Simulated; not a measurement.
# Na2O8Pt6, r2SCAN: a self-consistent calculation at fixed positions

Program: an electronic-structure code (development build), plane waves with its own PAW datasets. The cell is a slab in vacuum. It was generated, and needn't be a real material.

## Input

Lengths are in Å, energies in eV and positions fractional. Keys for the starting density, mixing and convergence are left out.

```yaml
crystal:
  lattice:
    - [5.720203, 0.0, 0.0]
    - [0.04719, 5.676128, 0.0]
    - [0.0, 0.0, 21.33505334]
  atoms:
    - { symbol: Na, position: [0.002927, 0.994646, 0.53372702] }
    - { symbol: Na, position: [0.514674, 0.503659, 0.3990434] }
    - { symbol: O, position: [0.278693, 0.230368, 0.5997858] }
    - { symbol: O, position: [0.769317, 0.735749, 0.60159462] }
    - { symbol: O, position: [0.762526, 0.247281, 0.46477397] }
    - { symbol: O, position: [0.260291, 0.747787, 0.46483652] }
    - { symbol: O, position: [0.757786, 0.748202, 0.4688773] }
    - { symbol: O, position: [0.256228, 0.239771, 0.46747175] }
    - { symbol: O, position: [0.26917, 0.745257, 0.60137238] }
    - { symbol: O, position: [0.770172, 0.232259, 0.59872465] }
    - { symbol: Pt, position: [0.012603, 0.488634, 0.59777976] }
    - { symbol: Pt, position: [0.751111, 0.999196, 0.40162932] }
    - { symbol: Pt, position: [0.0048, 0.492937, 0.46706186] }
    - { symbol: Pt, position: [0.252952, 0.990791, 0.39840538] }
    - { symbol: Pt, position: [0.5077, 0.743275, 0.53277109] }
    - { symbol: Pt, position: [0.51714, 0.235941, 0.53228982] }
kpoints:
  mp_grid: { grid: [3, 3, 1], shift: [0.5, 0.0, 0.0] }
magnetization:
  spin_polarized: false
scf:
  occupations: { method: fermi_dirac }
  lower_state_search: "off"
hamiltonian:
  pseudopotentials: { kind: paw }
  xc: r2scan
efield:
  axis: 3
  dipole_correction: true
basis:
  ecutwfc: 500
```

## Result

- Free energy: -82729.5915 eV per cell, -5170.5995 eV per atom (its zero depends on the PAW datasets)
- Energy extrapolated to zero smearing: -82729.3563 eV per cell
- Valence electrons: 174
- k-points at the start of the run: 5
- Spin: not polarised

Electrons near each atom are the smooth valence density's integral over a sphere (radii in Å: Na 1.40, O 0.95, Pt 1.40). The spheres may overlap, only waves up to 11 Å⁻¹ are summed, and the values aren't ionic charges.

| Atom | Electrons |
|---|---|
| Na 1 | 8.47 |
| Na 2 | 8.30 |
| O 3 | 5.53 |
| O 4 | 5.54 |
| O 5 | 5.79 |
| O 6 | 5.72 |
| O 7 | 5.75 |
| O 8 | 5.71 |
| O 9 | 5.53 |
| O 10 | 5.56 |
| Pt 11 | 17.02 |
| Pt 12 | 17.01 |
| Pt 13 | 17.24 |
| Pt 14 | 16.95 |
| Pt 15 | 17.19 |
| Pt 16 | 17.22 |

Long-wave Fourier components of the smooth valence density, as its integral over the cell times exp(-iG·r), in electrons:

| h k l | d, Å | Re | Im |
|---|---|---|---|
| 0 0 1 | 21.335 | -154 | -1.28 |
| 0 0 2 | 10.668 | 103 | 1.61 |
| 0 0 3 | 7.112 | -40.4 | -0.88 |
| 1 0 0 | 5.720 | -0.26 | 1.33 |
| 0 1 0 | 5.676 | 2.16 | -0.22 |
| 1 0 1 | 5.525 | 1.50 | 4.01 |
| 1 0 -1 | 5.525 | 0.96 | -7.12 |
| 0 1 1 | 5.485 | 0.35 | -16.3 |
| 0 1 -1 | 5.485 | -1.35 | 17.0 |
| 0 0 4 | 5.334 | -9.92 | -0.25 |
| 1 0 2 | 5.041 | -4.06 | -4.52 |
| 1 0 -2 | 5.041 | -3.18 | 8.58 |
| 0 1 2 | 5.011 | -4.82 | 23.9 |
| 0 1 -2 | 5.011 | -2.12 | -25.1 |

This state isn't known to be the ground state.
